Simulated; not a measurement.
# Tl4O10I2, LDA: a self-consistent calculation at fixed positions

Program: an electronic-structure code (development build), plane waves with its own PAW datasets. The cell is a known structure type with other elements put in, then strained and with its atoms displaced. It was generated, and needn't be a real material.

## Input

Lengths are in Å, energies in eV and positions fractional. Keys for the starting density, mixing and convergence are left out.

```yaml
crystal:
  lattice:
    - [0.057267, 5.702411, 0.038704]
    - [8.203074, -2.769538, 0.055837]
    - [-0.051601, -0.03788, -5.622441]
  atoms:
    - { symbol: Tl, position: [0.377079, 0.327479, 0.744324] }
    - { symbol: Tl, position: [0.611595, 0.667391, 0.246986] }
    - { symbol: Tl, position: [0.045028, 0.663926, 0.748401] }
    - { symbol: Tl, position: [0.945688, 0.336122, 0.245424] }
    - { symbol: O, position: [0.574386, 0.992972, 0.465898] }
    - { symbol: O, position: [0.434534, 0.007312, 0.970228] }
    - { symbol: O, position: [0.264299, 0.197629, 0.345928] }
    - { symbol: O, position: [0.749807, 0.80911, 0.832126] }
    - { symbol: O, position: [0.074446, 0.797373, 0.3337] }
    - { symbol: O, position: [0.924739, 0.185948, 0.83999] }
    - { symbol: I, position: [0.683388, 0.998733, 0.784208] }
    - { symbol: I, position: [0.315195, 0.003763, 0.28794] }
    - { symbol: O, position: [0.726982, 0.507282, 0.532917] }
    - { symbol: O, position: [0.259112, 0.49122, 0.023555] }
    - { symbol: O, position: [0.221018, 0.492213, 0.536857] }
    - { symbol: O, position: [0.766645, 0.504323, 0.013727] }
kpoints:
  mp_grid: { grid: [4, 3, 3], shift: [0.5, 0.0, 0.0] }
magnetization:
  spin_polarized: false
scf:
  occupations: { method: fermi_dirac }
  lower_state_search: "off"
hamiltonian:
  pseudopotentials: { kind: paw }
  xc: lda
basis:
  ecutwfc: 420
```

## Result

- Free energy: -64823.1971 eV per cell, -4051.4498 eV per atom (its zero depends on the PAW datasets)
- Energy extrapolated to zero smearing: -64823.0576 eV per cell
- Valence electrons: 146
- k-points at the start of the run: 18
- Spin: not polarised

Electrons near each atom are the smooth valence density's integral over a sphere (radii in Å: Tl 1.40, O 0.95, I 1.40). The spheres may overlap, only waves up to 11 Å⁻¹ are summed, and the values aren't ionic charges.

| Atom | Electrons |
|---|---|
| Tl 1 | 11.18 |
| Tl 2 | 11.14 |
| Tl 3 | 11.18 |
| Tl 4 | 11.16 |
| O 5 | 5.91 |
| O 6 | 5.89 |
| O 7 | 5.66 |
| O 8 | 5.66 |
| O 9 | 5.57 |
| O 10 | 5.68 |
| I 11 | 16.56 |
| I 12 | 16.25 |
| O 13 | 5.43 |
| O 14 | 5.43 |
| O 15 | 5.44 |
| O 16 | 5.43 |

Long-wave Fourier components of the smooth valence density, as its integral over the cell times exp(-iG·r), in electrons:

| h k l | d, Å | Re | Im |
|---|---|---|---|
| 0 1 0 | 8.229 | 3.40 | -0.47 |
| 0 0 1 | 5.621 | -0.30 | 1.16 |
| 1 0 0 | 5.420 | -6.83 | 0.31 |
| 1 -1 0 | 5.354 | -6.98 | -0.10 |
| 0 1 -1 | 4.681 | -0.30 | -0.05 |
| 0 1 1 | 4.603 | 0.01 | -0.46 |
| 0 2 0 | 4.115 | 21.3 | -0.85 |
| 1 1 0 | 3.993 | -30.8 | 0.94 |
| 1 0 -1 | 3.939 | 16.7 | 7.91 |
| 1 -2 0 | 3.915 | -27.6 | 0.84 |
| 1 -1 -1 | 3.890 | 14.5 | 6.82 |
| 1 0 1 | 3.866 | -15.4 | 9.52 |
| 1 -1 1 | 3.865 | -15.5 | 8.74 |
| 0 2 -1 | 3.349 | 0.40 | -1.63 |

This state isn't known to be the ground state.
